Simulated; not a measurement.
# Cr2S2, r2SCAN +U: a self-consistent calculation at fixed positions

Program: an electronic-structure code (development build), plane waves with its own PAW datasets. The cell is a known structure type with other elements put in, at an estimated volume. It was generated, and needn't be a real material.

## Input

Lengths are in Å, energies in eV and positions fractional. Keys for the starting density, mixing and convergence are left out.

```yaml
crystal:
  lattice:
    - [5.1042963, 2.55214815, 2.55214815]
    - [2.55214815, 5.1042963, 2.55214815]
    - [2.55214815, 2.55214815, 5.1042963]
  atoms:
    - { symbol: Cr, position: [0.0, 0.0, 0.0], spin: 4.0 }
    - { symbol: Cr, position: [0.5, 0.5, 0.5], spin: 4.0 }
    - { symbol: S, position: [0.25, 0.25, 0.25] }
    - { symbol: S, position: [0.75, 0.75, 0.75] }
kpoints:
  mp_grid: { grid: [6, 6, 6], shift: [0.5, 0.5, 0.5] }
magnetization:
  spin_polarized: true
scf:
  occupations: { method: fermi_dirac, width: 0.0109 }
hamiltonian:
  pseudopotentials: { kind: paw }
  xc: r2scan
  hubbard:
    projectors: all-electron-ortho-atomic
    sites: [{ species: Cr, l: d, u_eff: 5.93 }]
basis:
  ecutwfc: 500
```

## Result

- Free energy: -8576.3018 eV per cell, -2144.0754 eV per atom (its zero depends on the PAW datasets)
- Energy extrapolated to zero smearing: -8576.3018 eV per cell
- Valence electrons: 40
- k-points at the start of the run: 108 (the crystal's symmetry wasn't imposed)
- Spin: collinear
- Total spin moment of the cell: about 8.0 μB

Electrons near each atom are the smooth valence density's integral over a sphere (radii in Å: Cr 1.40, S 1.32). The spheres may overlap, only waves up to 11 Å⁻¹ are summed, and the values aren't ionic charges. The spin moments are the program's own, from other spheres that don't overlap.

| Atom | Electrons | Spin moment, μB |
|---|---|---|
| Cr 1 | 13.00 | 3.67 |
| Cr 2 | 13.00 | 3.67 |
| S 3 | 5.57 | -0.11 |
| S 4 | 5.57 | -0.11 |

Long-wave Fourier components of the smooth valence density, as the integral over the cell of the density times exp(-iG·r), in electrons:

| h k l | d, Å | Re | Im |
|---|---|---|---|
| 0 1 0 | 3.078 | -0.03 | 0.00 |
| 1 0 0 | 3.078 | 0.03 | 0.00 |
| 0 1 1 | 2.947 | 13.3 | 0.00 |
| 1 0 1 | 2.947 | 13.3 | 0.00 |
| 1 1 0 | 2.947 | 13.3 | 0.00 |
| 2 2 2 | 2.947 | 13.3 | 0.00 |
| 1 1 2 | 2.552 | 20.5 | 0.00 |
| 1 2 1 | 2.552 | 20.6 | 0.00 |
| 2 1 1 | 2.552 | 20.6 | 0.00 |
| 1 2 2 | 2.342 | -0.05 | 0.00 |
| 2 1 2 | 2.342 | 0.05 | 0.00 |
| 2 3 2 | 1.965 | -0.11 | 0.00 |
| 3 2 2 | 1.965 | 0.11 | 0.00 |
| 0 1 -1 | 1.805 | 12.8 | 0.00 |

This state isn't known to be the ground state.
